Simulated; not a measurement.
# Cu4Sc4O8, PBE +U: a self-consistent calculation at fixed positions

Program: an electronic-structure code (development build), plane waves with its own PAW datasets. The cell matches entry 4000167 of the Crystallography Open Database, at 1.012 times its volume per atom.

## Input

Lengths are in Å, energies in eV and positions fractional. Keys for the starting density, mixing and convergence are left out.

```yaml
crystal:
  lattice:
    - [3.25509333, 0.0, 11.47645792]
    - [-1.62754667, 2.81899596, 0.0]
    - [3.25509333, 0.0, -11.47645792]
  atoms:
    - { symbol: Cu, position: [0.29165, 0.6667, 0.04165] }
    - { symbol: Cu, position: [0.79165, 0.6667, 0.54165] }
    - { symbol: Cu, position: [0.2083, 0.3333, 0.4583] }
    - { symbol: Cu, position: [0.7083, 0.3333, 0.9583] }
    - { symbol: Sc, position: [0.0, 0.0, 0.0] }
    - { symbol: Sc, position: [0.5, 0.0, 0.5] }
    - { symbol: Sc, position: [0.25, 0.0, 0.75] }
    - { symbol: Sc, position: [0.75, 0.0, 0.25] }
    - { symbol: O, position: [0.21162, 0.6667, 0.12168] }
    - { symbol: O, position: [0.71162, 0.6667, 0.62168] }
    - { symbol: O, position: [0.12827, 0.3333, 0.53833] }
    - { symbol: O, position: [0.62827, 0.3333, 0.03833] }
    - { symbol: O, position: [0.37168, 0.6667, 0.96162] }
    - { symbol: O, position: [0.87168, 0.6667, 0.46162] }
    - { symbol: O, position: [0.28838, 0.3334, 0.37832] }
    - { symbol: O, position: [0.78838, 0.3334, 0.87832] }
kpoints:
  mp_grid: { grid: [4, 6, 4], shift: [0.5, 0.0, 0.5] }
magnetization:
  spin_polarized: true
scf:
  occupations: { method: fermi_dirac }
hamiltonian:
  pseudopotentials: { kind: paw }
  xc: pbe
  hubbard:
    projectors: all-electron-ortho-atomic
    sites: [{ species: Cu, l: d, u_eff: 2.79 }]
basis:
  ecutwfc: 420
```

## Result

- Free energy: -39599.9496 eV per cell, -2474.9968 eV per atom (its zero depends on the PAW datasets)
- Energy extrapolated to zero smearing: -39599.9496 eV per cell
- Valence electrons: 168
- k-points at the start of the run: 48
- Spin: collinear, with every site's spin moment under 0.01 μB

Electrons near each atom are the smooth valence density's integral over a sphere (radii in Å: Cu 1.40, Sc 1.40, O 0.95). The spheres may overlap, only waves up to 11 Å⁻¹ are summed, and the values aren't ionic charges.

| Atom | Electrons |
|---|---|
| Cu 1 | 18.96 |
| Cu 2 | 18.96 |
| Cu 3 | 18.96 |
| Cu 4 | 18.96 |
| Sc 5 | 9.85 |
| Sc 6 | 9.85 |
| Sc 7 | 9.85 |
| Sc 8 | 9.85 |
| O 9 | 5.76 |
| O 10 | 5.76 |
| O 11 | 5.75 |
| O 12 | 5.75 |
| O 13 | 5.75 |
| O 14 | 5.75 |
| O 15 | 5.76 |
| O 16 | 5.76 |

Long-wave Fourier components of the smooth valence density, as its integral over the cell times exp(-iG·r), in electrons:

| h k l | d, Å | Re | Im |
|---|---|---|---|
| 2 0 -2 | 5.738 | -14.5 | 0.00 |
| 4 0 -4 | 2.869 | 59.4 | 0.00 |
| 0 1 0 | 2.819 | -21.8 | 0.00 |
| 1 -1 1 | 2.819 | -21.8 | -0.01 |
| 1 0 1 | 2.819 | -21.8 | -0.01 |
| 1 1 -1 | 2.738 | 63.9 | 0.00 |
| 1 -1 -1 | 2.738 | -63.9 | 0.00 |
| 0 1 -2 | 2.738 | -63.9 | 0.02 |
| 2 -1 0 | 2.738 | 63.9 | 0.02 |
| 0 0 2 | 2.738 | 63.9 | 0.02 |
| 2 0 0 | 2.738 | -63.8 | -0.02 |
| 2 1 -2 | 2.530 | 41.4 | 0.00 |
| 2 -1 -2 | 2.530 | 41.4 | -0.01 |
| 1 1 -3 | 2.530 | 41.4 | -0.01 |

This state isn't known to be the ground state.
